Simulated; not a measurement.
# Bi4Nd2Au2, PBE: a self-consistent calculation at fixed positions

Program: an electronic-structure code (development build), plane waves with its own PAW datasets. The cell is strained, with displaced atoms. It was generated, and needn't be a real material.

## Input

Lengths are in Å, energies in eV and positions fractional. Keys for the starting density, mixing and convergence are left out.

```yaml
crystal:
  lattice:
    - [4.652351, 0.03204, -0.001591]
    - [0.03204, 4.647131, 0.035909]
    - [-0.003408, 0.076928, 9.997747]
  atoms:
    - { symbol: Bi, position: [0.2967, 0.235792, 0.812052] }
    - { symbol: Bi, position: [0.786995, 0.723373, 0.185092] }
    - { symbol: Nd, position: [0.739982, 0.739161, 0.75904] }
    - { symbol: Nd, position: [0.271493, 0.242848, 0.23838] }
    - { symbol: Bi, position: [0.693991, 0.283222, 0.5178] }
    - { symbol: Bi, position: [0.257749, 0.79219, 0.493278] }
    - { symbol: Au, position: [0.733206, 0.247492, 0.995149] }
    - { symbol: Au, position: [0.248775, 0.737301, 0.002195] }
kpoints:
  mp_grid: { grid: [4, 4, 2], shift: [0.5, 0.0, 0.0] }
magnetization:
  spin_polarized: false
scf:
  occupations: { method: fermi_dirac }
  lower_state_search: "off"
hamiltonian:
  pseudopotentials: { kind: paw }
  xc: pbe
basis:
  ecutwfc: 420
```

## Result

- Free energy: -90547.8500 eV per cell, -11318.4812 eV per atom (its zero depends on the PAW datasets)
- Energy extrapolated to zero smearing: -90547.2352 eV per cell
- Valence electrons: 126
- k-points at the start of the run: 16
- Spin: not polarised

Electrons near each atom are the smooth valence density's integral over a sphere (radii in Å: Bi 1.40, Nd 1.40, Au 1.40). The spheres may overlap, only waves up to 11 Å⁻¹ are summed, and the values aren't ionic charges.

| Atom | Electrons |
|---|---|
| Bi 1 | 12.95 |
| Bi 2 | 12.92 |
| Nd 3 | 11.54 |
| Nd 4 | 11.52 |
| Bi 5 | 12.89 |
| Bi 6 | 12.88 |
| Au 7 | 17.86 |
| Au 8 | 17.84 |

Long-wave Fourier components of the smooth valence density, as its integral over the cell times exp(-iG·r), in electrons:

| h k l | d, Å | Re | Im |
|---|---|---|---|
| 0 0 1 | 9.997 | 20.9 | 1.39 |
| 0 0 2 | 4.998 | 17.9 | -1.69 |
| 1 0 0 | 4.652 | -8.52 | -0.50 |
| 0 1 0 | 4.646 | -1.47 | -0.29 |
| 0 1 1 | 4.239 | 1.41 | 1.13 |
| 1 0 -1 | 4.219 | 3.94 | 5.53 |
| 1 0 1 | 4.216 | 0.80 | -4.17 |
| 0 1 -1 | 4.189 | -5.17 | -1.07 |
| 0 1 2 | 3.430 | 9.62 | 2.56 |
| 1 0 -2 | 3.407 | -14.6 | 1.91 |
| 1 0 2 | 3.404 | 9.10 | -3.45 |
| 0 1 -2 | 3.377 | -8.83 | -1.90 |
| 0 0 3 | 3.332 | -10.7 | 1.90 |
| 1 1 0 | 3.310 | 10.5 | 3.21 |

This state isn't known to be the ground state.
